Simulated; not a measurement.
# Co2Ge4, r2SCAN: a self-consistent calculation at fixed positions

Program: an electronic-structure code (development build), plane waves with its own PAW datasets. The cell is a known structure type with other elements put in, then strained and with its atoms displaced. It was generated, and needn't be a real material.

## Input

Lengths are in Å, energies in eV and positions fractional. Keys for the starting density, mixing and convergence are left out.

```yaml
crystal:
  lattice:
    - [3.712916, -0.006494, -0.012884]
    - [1.869227, -7.226619, 0.064954]
    - [0.012444, 0.035068, -3.695275]
  atoms:
    - { symbol: Co, position: [0.109663, 0.788436, 0.77358] }
    - { symbol: Co, position: [0.881799, 0.211664, 0.295536] }
    - { symbol: Ge, position: [0.739032, 0.539493, 0.730375] }
    - { symbol: Ge, position: [0.232807, 0.500542, 0.217138] }
    - { symbol: Ge, position: [0.376939, 0.114392, 0.731333] }
    - { symbol: Ge, position: [0.544448, 0.904411, 0.281748] }
kpoints:
  mp_grid: { grid: [5, 3, 5], shift: [0.5, 0.5, 0.5] }
magnetization:
  spin_polarized: false
scf:
  occupations: { method: fermi_dirac, width: 0.0137 }
  lower_state_search: "off"
hamiltonian:
  pseudopotentials: { kind: paw }
  xc: r2scan
basis:
  ecutwfc: 500
```

## Result

- Free energy: -27470.3354 eV per cell, -4578.3892 eV per atom (its zero depends on the PAW datasets)
- Energy extrapolated to zero smearing: -27470.3343 eV per cell
- Valence electrons: 90
- k-points at the start of the run: 38
- Spin: not polarised

Electrons near each atom are the smooth valence density's integral over a sphere (radii in Å: Co 1.39, Ge 1.40). The spheres may overlap, only waves up to 11 Å⁻¹ are summed, and the values aren't ionic charges.

| Atom | Electrons |
|---|---|
| Co 1 | 16.45 |
| Co 2 | 16.36 |
| Ge 3 | 13.04 |
| Ge 4 | 12.93 |
| Ge 5 | 13.11 |
| Ge 6 | 13.06 |

Long-wave Fourier components of the smooth valence density, as its integral over the cell times exp(-iG·r), in electrons:

| h k l | d, Å | Re | Im |
|---|---|---|---|
| 0 1 0 | 7.222 | 2.61 | 2.01 |
| 0 0 1 | 3.695 | -4.41 | 0.73 |
| 0 2 0 | 3.611 | 0.84 | -5.77 |
| 1 1 0 | 3.599 | -1.26 | -3.25 |
| 1 0 0 | 3.593 | 3.30 | -3.92 |
| 0 1 -1 | 3.315 | 11.3 | 5.30 |
| 0 1 1 | 3.264 | -18.9 | 4.53 |
| 1 2 0 | 2.945 | -17.5 | -2.77 |
| 1 -1 0 | 2.935 | -16.4 | -2.03 |
| 0 2 -1 | 2.608 | -9.00 | 5.48 |
| 1 0 1 | 2.591 | 7.57 | -4.80 |
| 1 1 1 | 2.580 | 3.25 | 5.08 |
| 1 1 -1 | 2.576 | -0.58 | 7.55 |
| 1 0 -1 | 2.561 | -4.39 | -7.05 |

This state isn't known to be the ground state.
